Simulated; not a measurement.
# EuBi2Mg2, HSE06: a self-consistent calculation at fixed positions

Program: an electronic-structure code (development build), plane waves with its own PAW datasets. The cell matches entry 4326719 of the Crystallography Open Database, at 1.022 times its volume per atom.

## Input

Lengths are in Å, energies in eV and positions fractional. Keys for the starting density, mixing and convergence are left out.

```yaml
crystal:
  lattice:
    - [4.806885, 0.0, 0.0]
    - [-2.403443, 4.162888, 0.0]
    - [0.0, 0.0, 7.89445]
  atoms:
    - { symbol: Eu, position: [0.0, 0.0, 0.0] }
    - { symbol: Bi, position: [0.6667, 0.3333, 0.24992] }
    - { symbol: Bi, position: [0.3333, 0.6667, 0.75008] }
    - { symbol: Mg, position: [0.6667, 0.3333, 0.6276] }
    - { symbol: Mg, position: [0.3333, 0.6667, 0.3724] }
kpoints:
  mp_grid: { grid: [3, 3, 1], shift: [0, 0, 0] }
magnetization:
  spin_polarized: false
scf:
  occupations: { method: fermi_dirac }
hamiltonian:
  pseudopotentials: { kind: paw }
  xc: hse06
basis:
  ecutwfc: 420
```

## Result

The hybrid ran on the mesh above. Its free energy and density were then corrected to a 4×4×3 mesh, by adding the change that a PBE run showed between the two meshes.

- Free energy: -37412.0683 eV per cell, -7482.4137 eV per atom (its zero depends on the PAW datasets)
- Valence electrons: 67
- Spin: not polarised

Electrons near each atom are the smooth valence density's integral over a sphere (radii in Å: Eu 1.40, Bi 1.40, Mg 1.40). The spheres may overlap, only waves up to 11 Å⁻¹ are summed, and the values aren't ionic charges.

| Atom | Electrons |
|---|---|
| Eu 1 | 14.51 |
| Bi 2 | 13.03 |
| Bi 3 | 13.03 |
| Mg 4 | 8.83 |
| Mg 5 | 8.83 |

Long-wave Fourier components of the smooth valence density, as its integral over the cell times exp(-iG·r), in electrons:

| h k l | d, Å | Re | Im |
|---|---|---|---|
| 0 0 1 | 7.894 | 2.31 | 0.00 |
| 0 1 0 | 4.163 | -6.52 | 0.00 |
| 1 0 0 | 4.163 | -6.52 | 0.00 |
| 1 -1 0 | 4.163 | -6.54 | 0.00 |
| 0 0 2 | 3.947 | -9.32 | 0.00 |
| 0 1 1 | 3.682 | 9.23 | 0.00 |
| 0 1 -1 | 3.682 | 23.6 | 0.00 |
| 1 0 1 | 3.682 | 23.6 | 0.00 |
| 1 0 -1 | 3.682 | 9.23 | 0.00 |
| 1 -1 1 | 3.682 | 9.23 | 0.00 |
| 1 -1 -1 | 3.682 | 23.6 | 0.00 |
| 0 1 2 | 2.864 | 4.92 | 0.00 |
| 0 1 -2 | 2.864 | 28.8 | 0.00 |
| 1 0 2 | 2.864 | 28.8 | 0.00 |

A later search on this cell and these settings reached a lower state, so the state above isn't the ground state.
